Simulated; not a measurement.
# B2Se4, r2SCAN: a self-consistent calculation at fixed positions

Program: an electronic-structure code (development build), plane waves with its own PAW datasets. The cell is a slab in vacuum. It was generated, and needn't be a real material.

## Input

Lengths are in Å, energies in eV and positions fractional. Keys for the starting density, mixing and convergence are left out.

```yaml
crystal:
  lattice:
    - [6.023838, 0.0, 0.0]
    - [3.131799, -5.000946, 0.0]
    - [0.0, 0.0, 20.57278139]
  atoms:
    - { symbol: B, position: [0.089866, 0.318369, 0.43014456] }
    - { symbol: B, position: [0.128069, 0.837186, 0.43442485] }
    - { symbol: Se, position: [0.174167, 0.031285, 0.50431657] }
    - { symbol: Se, position: [0.525061, 0.354037, 0.58683273] }
    - { symbol: Se, position: [0.367722, 0.402562, 0.41316727] }
    - { symbol: Se, position: [0.812242, 0.724835, 0.43148699] }
kpoints:
  mp_grid: { grid: [4, 4, 1], shift: [0.0, 0.5, 0.0] }
magnetization:
  spin_polarized: false
scf:
  occupations: { method: fermi_dirac, width: 0.0315 }
  lower_state_search: "off"
hamiltonian:
  pseudopotentials: { kind: paw }
  xc: r2scan
efield:
  axis: 3
  dipole_correction: true
  amplitude: -0.204
basis:
  ecutwfc: 500
```

## Result

- Free energy: -22219.2499 eV per cell, -3703.2083 eV per atom (its zero depends on the PAW datasets)
- Energy extrapolated to zero smearing: -22219.2264 eV per cell
- Valence electrons: 70
- k-points at the start of the run: 8
- Spin: not polarised

Electrons near each atom are the smooth valence density's integral over a sphere (radii in Å: B 1.15, Se 1.40). The spheres may overlap, only waves up to 11 Å⁻¹ are summed, and the values aren't ionic charges.

| Atom | Electrons |
|---|---|
| B 1 | 2.62 |
| B 2 | 2.49 |
| Se 3 | 15.02 |
| Se 4 | 14.55 |
| Se 5 | 15.03 |
| Se 6 | 14.95 |

Long-wave Fourier components of the smooth valence density, as its integral over the cell times exp(-iG·r), in electrons:

| h k l | d, Å | Re | Im |
|---|---|---|---|
| 0 0 1 | 20.573 | -62.7 | -8.50 |
| 0 0 2 | 10.286 | 43.1 | 14.8 |
| 0 0 3 | 6.858 | -18.1 | -17.5 |
| 1 1 0 | 5.215 | 2.34 | 12.6 |
| 0 0 4 | 5.143 | -4.74 | 16.3 |
| 1 0 0 | 5.105 | -8.13 | -9.93 |
| 1 1 1 | 5.055 | 1.70 | 0.98 |
| 1 1 -1 | 5.055 | -5.41 | -18.8 |
| 0 1 0 | 5.001 | -8.15 | -7.93 |
| 1 0 1 | 4.955 | 3.72 | 4.09 |
| 1 0 -1 | 4.955 | 7.39 | 15.1 |
| 0 1 1 | 4.859 | 12.2 | 9.07 |
| 0 1 -1 | 4.859 | -2.02 | 3.67 |
| 1 1 2 | 4.651 | -5.43 | -17.8 |

This state isn't known to be the ground state.
